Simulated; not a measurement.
# Sn4O4, PBE: a self-consistent calculation at fixed positions

Program: an electronic-structure code (development build), plane waves with its own PAW datasets. The cell is strained, with displaced atoms. It was generated, and needn't be a real material.

## Input

Lengths are in Å, energies in eV and positions fractional. Keys for the starting density, mixing and convergence are left out.

```yaml
crystal:
  lattice:
    - [2.423514, 2.792463, 0.015176]
    - [2.456452, -2.821255, 0.00627]
    - [-0.047696, -0.017314, -10.872253]
  atoms:
    - { symbol: Sn, position: [0.019661, 0.016, 0.9803], spin: 0.125 }
    - { symbol: Sn, position: [0.040263, 0.95791, 0.494129], spin: 0.125 }
    - { symbol: Sn, position: [0.502146, 0.531558, 0.740535], spin: 0.125 }
    - { symbol: Sn, position: [0.568288, 0.450853, 0.234158], spin: 0.125 }
    - { symbol: O, position: [0.434359, 0.965474, 0.643006], spin: 0.125 }
    - { symbol: O, position: [0.627721, 0.099257, 0.121329], spin: 0.125 }
    - { symbol: O, position: [0.055623, 0.527549, 0.635303], spin: 0.125 }
    - { symbol: O, position: [0.911138, 0.445238, 0.123445], spin: 0.125 }
kpoints:
  mp_grid: { grid: [5, 5, 2], shift: [0.5, 0.5, 0.0] }
magnetization:
  spin_polarized: true
scf:
  occupations: { method: fermi_dirac, width: 0.0624 }
hamiltonian:
  pseudopotentials: { kind: paw }
  xc: pbe
basis:
  ecutwfc: 420
total_charge: -1.0
```

## Result

- Free energy: -26346.9014 eV per cell, -3293.3627 eV per atom (its zero depends on the PAW datasets)
- Energy extrapolated to zero smearing: -26346.8765 eV per cell
- Valence electrons: 81
- k-points at the start of the run: 26
- Spin: collinear, with every site's spin moment under 0.01 μB

Electrons near each atom are the smooth valence density's integral over a sphere (radii in Å: Sn 1.40, O 0.95). The spheres may overlap, only waves up to 11 Å⁻¹ are summed, and the values aren't ionic charges.

| Atom | Electrons |
|---|---|
| Sn 1 | 12.18 |
| Sn 2 | 12.16 |
| Sn 3 | 12.53 |
| Sn 4 | 13.23 |
| O 5 | 5.73 |
| O 6 | 5.86 |
| O 7 | 5.72 |
| O 8 | 5.90 |

Long-wave Fourier components of the smooth valence density, as its integral over the cell times exp(-iG·r), in electrons:

| h k l | d, Å | Re | Im |
|---|---|---|---|
| 0 0 1 | 10.872 | 1.31 | 2.08 |
| 0 0 2 | 5.436 | -1.71 | -21.6 |
| 0 1 0 | 3.704 | -0.48 | -2.04 |
| 1 0 0 | 3.661 | 1.25 | 2.90 |
| 0 0 3 | 3.624 | 0.40 | -0.20 |
| 0 1 -1 | 3.511 | 8.37 | -9.07 |
| 0 1 1 | 3.502 | -9.09 | -6.81 |
| 1 0 -1 | 3.479 | -10.4 | 8.65 |
| 1 0 1 | 3.461 | 10.6 | 7.39 |
| 0 1 -2 | 3.068 | 34.0 | -3.98 |
| 0 1 2 | 3.055 | 28.7 | 7.40 |
| 1 0 -2 | 3.049 | 28.5 | -9.77 |
| 1 0 2 | 3.025 | 34.8 | -1.60 |
| 1 -1 0 | 2.807 | 10.7 | -7.92 |

This state isn't known to be the ground state.
